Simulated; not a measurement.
# CoF3K, r2SCAN +U with spin-orbit coupling: a self-consistent calculation at fixed positions

Program: an electronic-structure code (development build), plane waves with its own PAW datasets. The cell is a known structure type with other elements put in, at an estimated volume. It was generated, and needn't be a real material.

## Input

Lengths are in Å, energies in eV and positions fractional. Keys for the starting density, mixing and convergence are left out.

```yaml
crystal:
  lattice:
    - [4.22939147, 0.0, 0.0]
    - [0.0, 4.22939147, 0.0]
    - [0.0, 0.0, 4.22939147]
  atoms:
    - { symbol: Co, position: [0.0, 0.0, 0.0] }
    - { symbol: F, position: [0.5, 0.0, 0.0] }
    - { symbol: F, position: [0.0, 0.5, 0.0] }
    - { symbol: F, position: [0.0, 0.0, 0.5] }
    - { symbol: K, position: [0.5, 0.5, 0.5] }
kpoints:
  mp_grid: { grid: [4, 4, 4], shift: [0.0, 0.0, 0.0] }
magnetization:
  noncollinear: true
  spin_orbit: true
scf:
  occupations: { method: fermi_dirac }
hamiltonian:
  pseudopotentials: { kind: paw_fr }
  xc: r2scan
  hubbard:
    projectors: all-electron-ortho-atomic
    sites: [{ species: Co, l: d, u: 5.79, j: 0.4 }]
basis:
  ecutwfc: 500
```

## Result

- Free energy: -9101.4518 eV per cell, -1820.2904 eV per atom (its zero depends on the PAW datasets)
- Energy extrapolated to zero smearing: -9101.4202 eV per cell
- Valence electrons: 47
- k-points at the start of the run: 36 (the crystal's symmetry wasn't imposed)
- Spin: spinor wavefunctions, with every site's spin moment under 0.01 μB

Electrons near each atom are the smooth valence density's integral over a sphere (radii in Å: Co 1.39, F 0.96, K 1.40). The spheres may overlap, only waves up to 11 Å⁻¹ are summed, and the values aren't ionic charges.

| Atom | Electrons |
|---|---|
| Co 1 | 16.13 |
| F 2 | 6.70 |
| F 3 | 6.70 |
| F 4 | 6.70 |
| K 5 | 7.82 |

Eigenvalues of the Hubbard occupation matrices (spin and orbital together):

- Co 1 3d: 0.09 0.09 0.58 0.58 1.00 1.00 1.00 1.00 1.00 1.00

Long-wave Fourier components of the smooth valence density, as its integral over the cell times exp(-iG·r), in electrons:

| h k l | d, Å | Re | Im |
|---|---|---|---|
| 0 0 1 | 4.229 | 14.0 | 0.00 |
| 0 1 0 | 4.229 | 14.0 | 0.00 |
| 1 0 0 | 4.229 | 14.0 | 0.00 |
| 0 1 1 | 2.991 | 11.9 | 0.00 |
| 0 1 -1 | 2.991 | 11.9 | 0.00 |
| 1 0 1 | 2.991 | 11.9 | 0.00 |
| 1 0 -1 | 2.991 | 11.9 | 0.00 |
| 1 1 0 | 2.991 | 11.9 | 0.00 |
| 1 -1 0 | 2.991 | 11.9 | 0.00 |
| 1 1 1 | 2.442 | -7.36 | 0.00 |
| 1 1 -1 | 2.442 | -7.36 | 0.00 |
| 1 -1 1 | 2.442 | -7.36 | 0.00 |
| 1 -1 -1 | 2.442 | -7.38 | 0.00 |
| 0 0 2 | 2.115 | 26.0 | 0.00 |

A later search on this cell and these settings reached a state 731 meV per atom lower, so the state above isn't the ground state.
